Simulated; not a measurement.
# PrPt5, r2SCAN: a self-consistent calculation at fixed positions

Program: an electronic-structure code (development build), plane waves with its own PAW datasets. The cell is strained, with displaced atoms. It was generated, and needn't be a real material.

## Input

Lengths are in Å, energies in eV and positions fractional. Keys for the starting density, mixing and convergence are left out.

```yaml
crystal:
  lattice:
    - [2.557166, 4.633139, -0.012692]
    - [-2.720272, 4.727309, -0.108449]
    - [0.078514, -0.057347, 4.545071]
  atoms:
    - { symbol: Pr, position: [0.020636, 0.986006, 0.943435] }
    - { symbol: Pt, position: [0.521308, 0.575421, 0.528698] }
    - { symbol: Pt, position: [0.49415, 0.000389, 0.46297] }
    - { symbol: Pt, position: [0.018428, 0.455422, 0.529176] }
    - { symbol: Pt, position: [0.32705, 0.333377, 0.974726] }
    - { symbol: Pt, position: [0.663185, 0.709392, 0.950863] }
kpoints:
  mp_grid: { grid: [4, 4, 4], shift: [0.5, 0.0, 0.5] }
magnetization:
  spin_polarized: false
scf:
  occupations: { method: fermi_dirac, width: 0.0146 }
  lower_state_search: standard
hamiltonian:
  pseudopotentials: { kind: paw }
  xc: r2scan
basis:
  ecutwfc: 500
```

## Result

- Free energy: -69631.7065 eV per cell, -11605.2844 eV per atom (its zero depends on the PAW datasets)
- Energy extrapolated to zero smearing: -69631.6989 eV per cell
- Valence electrons: 103
- k-points at the start of the run: 32
- Spin: not polarised

Electrons near each atom are the smooth valence density's integral over a sphere (radii in Å: Pr 1.40, Pt 1.40). The spheres may overlap, only waves up to 11 Å⁻¹ are summed, and the values aren't ionic charges.

| Atom | Electrons |
|---|---|
| Pr 1 | 10.36 |
| Pt 2 | 17.59 |
| Pt 3 | 17.41 |
| Pt 4 | 17.41 |
| Pt 5 | 17.10 |
| Pt 6 | 17.43 |

Long-wave Fourier components of the smooth valence density, as its integral over the cell times exp(-iG·r), in electrons:

| h k l | d, Å | Re | Im |
|---|---|---|---|
| 1 1 0 | 4.677 | -25.9 | -9.60 |
| 0 1 0 | 4.663 | -14.5 | 4.79 |
| 0 0 1 | 4.542 | -6.10 | 11.5 |
| 1 0 0 | 4.527 | -19.8 | -1.86 |
| 0 1 -1 | 3.326 | 9.71 | 5.59 |
| 1 1 -1 | 3.299 | 2.64 | 9.41 |
| 1 0 1 | 3.235 | 4.62 | 0.90 |
| 1 1 1 | 3.219 | 7.55 | 11.3 |
| 0 1 1 | 3.186 | 4.50 | -6.90 |
| 1 0 -1 | 3.178 | 6.91 | -3.35 |
| 1 2 0 | 2.725 | 17.5 | 8.41 |
| 2 1 0 | 2.644 | 16.0 | 4.56 |
| 1 -1 0 | 2.636 | 13.5 | 8.60 |
| 1 2 -1 | 2.379 | 24.2 | -21.4 |

This state isn't known to be the ground state.
